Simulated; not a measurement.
# Ce2H2As2Ni2, PBE: a self-consistent calculation at fixed positions

Program: an electronic-structure code (development build), plane waves with its own PAW datasets. The cell is a known structure type with other elements put in, then strained and with its atoms displaced. It was generated, and needn't be a real material.

## Input

Lengths are in Å, energies in eV and positions fractional. Keys for the starting density, mixing and convergence are left out.

```yaml
crystal:
  lattice:
    - [4.268594, -0.003379, -0.015361]
    - [-0.003379, 4.198482, 0.022123]
    - [-0.02941, 0.042357, 7.9198]
  atoms:
    - { symbol: Ce, position: [0.24916, 0.236157, 0.669056] }
    - { symbol: Ce, position: [0.751681, 0.753175, 0.32802] }
    - { symbol: H, position: [0.250423, 0.749218, 0.503828] }
    - { symbol: H, position: [0.743874, 0.257121, 0.497563] }
    - { symbol: As, position: [0.257133, 0.246103, 0.167846] }
    - { symbol: As, position: [0.757405, 0.753173, 0.837972] }
    - { symbol: Ni, position: [0.745953, 0.241394, 0.999031] }
    - { symbol: Ni, position: [0.251395, 0.752627, 0.001898] }
kpoints:
  mp_grid: { grid: [4, 4, 3], shift: [0.5, 0.0, 0.5] }
magnetization:
  spin_polarized: false
scf:
  occupations: { method: fermi_dirac }
  lower_state_search: "off"
hamiltonian:
  pseudopotentials: { kind: paw }
  xc: pbe
basis:
  ecutwfc: 420
```

## Result

- Free energy: -34580.4071 eV per cell, -4322.5509 eV per atom (its zero depends on the PAW datasets)
- Energy extrapolated to zero smearing: -34580.1267 eV per cell
- Valence electrons: 92
- k-points at the start of the run: 24
- Spin: not polarised

Electrons near each atom are the smooth valence density's integral over a sphere (radii in Å: Ce 1.40, H 0.66, As 1.40, Ni 1.38). The spheres may overlap, only waves up to 11 Å⁻¹ are summed, and the values aren't ionic charges.

| Atom | Electrons |
|---|---|
| Ce 1 | 9.21 |
| Ce 2 | 9.22 |
| H 3 | 0.64 |
| H 4 | 0.64 |
| As 5 | 14.16 |
| As 6 | 14.17 |
| Ni 7 | 17.61 |
| Ni 8 | 17.61 |

Long-wave Fourier components of the smooth valence density, as its integral over the cell times exp(-iG·r), in electrons:

| h k l | d, Å | Re | Im |
|---|---|---|---|
| 0 0 1 | 7.919 | 37.0 | -0.45 |
| 1 0 0 | 4.269 | -0.44 | -0.01 |
| 0 1 0 | 4.198 | 2.36 | 0.05 |
| 0 0 2 | 3.960 | 13.5 | 0.09 |
| 1 0 -1 | 3.769 | 8.44 | -0.42 |
| 1 0 1 | 3.746 | -9.45 | 1.33 |
| 0 1 1 | 3.726 | -7.51 | 0.79 |
| 0 1 -1 | 3.693 | 9.61 | 0.15 |
| 1 -1 0 | 2.995 | 0.37 | -1.07 |
| 1 1 0 | 2.991 | -0.39 | 1.33 |
| 1 0 -2 | 2.914 | 24.5 | -0.31 |
| 0 1 2 | 2.896 | -23.3 | 0.23 |
| 1 0 2 | 2.892 | -25.3 | 1.29 |
| 0 1 -2 | 2.865 | 23.9 | 0.77 |

This state isn't known to be the ground state.
